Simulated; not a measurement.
# ThPt2Si2, r2SCAN: a self-consistent calculation at fixed positions

Program: an electronic-structure code (development build), plane waves with its own PAW datasets. The cell is a known structure type with other elements put in, then strained and with its atoms displaced. It was generated, and needn't be a real material.

## Input

Lengths are in Å, energies in eV and positions fractional. Keys for the starting density, mixing and convergence are left out.

```yaml
crystal:
  lattice:
    - [0.018583, 4.131779, -0.002248]
    - [4.163344, 0.018583, 0.001124]
    - [2.089587, 2.077935, -5.145967]
  atoms:
    - { symbol: Th, position: [0.995645, 0.994681, 0.988448] }
    - { symbol: Pt, position: [0.738493, 0.23129, 0.51616] }
    - { symbol: Pt, position: [0.258835, 0.7515, 0.511757] }
    - { symbol: Si, position: [0.378474, 0.403775, 0.24679] }
    - { symbol: Si, position: [0.589279, 0.633008, 0.767533] }
kpoints:
  mp_grid: { grid: [5, 5, 4], shift: [0.5, 0.5, 0.5] }
magnetization:
  spin_polarized: false
scf:
  occupations: { method: fermi_dirac }
  lower_state_search: "off"
hamiltonian:
  pseudopotentials: { kind: paw }
  xc: r2scan
basis:
  ecutwfc: 500
```

## Result

- Free energy: -39601.3023 eV per cell, -7920.2605 eV per atom (its zero depends on the PAW datasets)
- Energy extrapolated to zero smearing: -39601.2549 eV per cell
- Valence electrons: 56
- k-points at the start of the run: 50
- Spin: not polarised

Electrons near each atom are the smooth valence density's integral over a sphere (radii in Å: Th 1.40, Pt 1.40, Si 1.40). The spheres may overlap, only waves up to 11 Å⁻¹ are summed, and the values aren't ionic charges.

| Atom | Electrons |
|---|---|
| Th 1 | 8.52 |
| Pt 2 | 17.31 |
| Pt 3 | 17.32 |
| Si 4 | 3.76 |
| Si 5 | 3.97 |

Long-wave Fourier components of the smooth valence density, as its integral over the cell times exp(-iG·r), in electrons:

| h k l | d, Å | Re | Im |
|---|---|---|---|
| 0 0 1 | 5.145 | -21.7 | 3.20 |
| 0 1 0 | 3.860 | 4.65 | 0.64 |
| 0 1 1 | 3.859 | 1.82 | 1.12 |
| 1 0 1 | 3.836 | 4.56 | 0.33 |
| 1 0 0 | 3.833 | 1.12 | -0.16 |
| 1 1 1 | 2.946 | -15.8 | 0.90 |
| 1 -1 0 | 2.920 | -15.8 | 1.44 |
| 0 1 -1 | 2.648 | 2.13 | -0.38 |
| 0 1 2 | 2.647 | 4.28 | 0.25 |
| 1 0 2 | 2.641 | 2.99 | 0.61 |
| 1 0 -1 | 2.638 | 4.95 | 0.12 |
| 0 0 2 | 2.573 | 19.5 | -2.76 |
| 1 1 2 | 2.557 | 20.6 | -1.54 |
| 1 1 0 | 2.556 | 20.9 | 1.28 |

This state isn't known to be the ground state.
